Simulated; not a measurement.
# GaHGeCaAuTe2, PBE: a self-consistent calculation at fixed positions

Program: an electronic-structure code (development build), plane waves with its own PAW datasets. The cell is a stack of two films. It was generated, and needn't be a real material.

## Input

Lengths are in Å, energies in eV and positions fractional. Keys for the starting density, mixing and convergence are left out.

```yaml
crystal:
  lattice:
    - [4.3434, 0.094684, 0.03409]
    - [-0.109101, -4.995173, 0.012926]
    - [0.062618, -0.020606, 7.769825]
  atoms:
    - { symbol: Ga, position: [0.710367, 0.793261, 0.365744] }
    - { symbol: H, position: [0.699053, 0.150162, 0.358544] }
    - { symbol: Ge, position: [0.198792, 0.645342, 0.230968] }
    - { symbol: Ca, position: [0.67484, 0.235676, 0.069143] }
    - { symbol: Au, position: [0.923134, 0.145181, 0.566385] }
    - { symbol: Te, position: [0.405386, 0.84222, 0.747899] }
    - { symbol: Te, position: [0.873688, 0.379965, 0.842478] }
kpoints:
  mp_grid: { grid: [4, 4, 3], shift: [0.0, 0.5, 0.0] }
magnetization:
  spin_polarized: false
scf:
  occupations: { method: fermi_dirac }
  lower_state_search: "off"
hamiltonian:
  pseudopotentials: { kind: paw }
  xc: pbe
basis:
  ecutwfc: 420
```

## Result

- Free energy: -37014.2312 eV per cell, -5287.7473 eV per atom (its zero depends on the PAW datasets)
- Energy extrapolated to zero smearing: -37014.1636 eV per cell
- Valence electrons: 89
- k-points at the start of the run: 24
- Spin: not polarised

Electrons near each atom are the smooth valence density's integral over a sphere (radii in Å: Ga 1.40, H 0.66, Ge 1.40, Ca 1.40, Au 1.40, Te 1.40). The spheres may overlap, only waves up to 11 Å⁻¹ are summed, and the values aren't ionic charges.

| Atom | Electrons |
|---|---|
| Ga 1 | 12.14 |
| H 2 | 0.65 |
| Ge 3 | 12.77 |
| Ca 4 | 9.20 |
| Au 5 | 17.97 |
| Te 6 | 13.96 |
| Te 7 | 14.64 |

Long-wave Fourier components of the smooth valence density, as its integral over the cell times exp(-iG·r), in electrons:

| h k l | d, Å | Re | Im |
|---|---|---|---|
| 0 0 1 | 7.769 | -7.29 | 7.31 |
| 0 1 0 | 4.992 | 4.12 | 1.23 |
| 1 0 0 | 4.340 | 9.13 | 15.4 |
| 0 1 1 | 4.210 | -0.90 | 1.30 |
| 0 1 -1 | 4.189 | -30.0 | -12.7 |
| 0 0 2 | 3.885 | -14.0 | 2.94 |
| 1 0 1 | 3.815 | -10.2 | -1.97 |
| 1 0 -1 | 3.763 | -4.38 | -6.39 |
| 1 -1 0 | 3.348 | -25.3 | 22.2 |
| 1 1 0 | 3.207 | 12.8 | -12.7 |
| 1 -1 1 | 3.084 | -20.3 | -25.8 |
| 0 1 2 | 3.074 | -3.33 | -31.9 |
| 1 -1 -1 | 3.065 | -15.7 | -5.66 |
| 0 1 -2 | 3.057 | 19.5 | -15.8 |

This state isn't known to be the ground state.
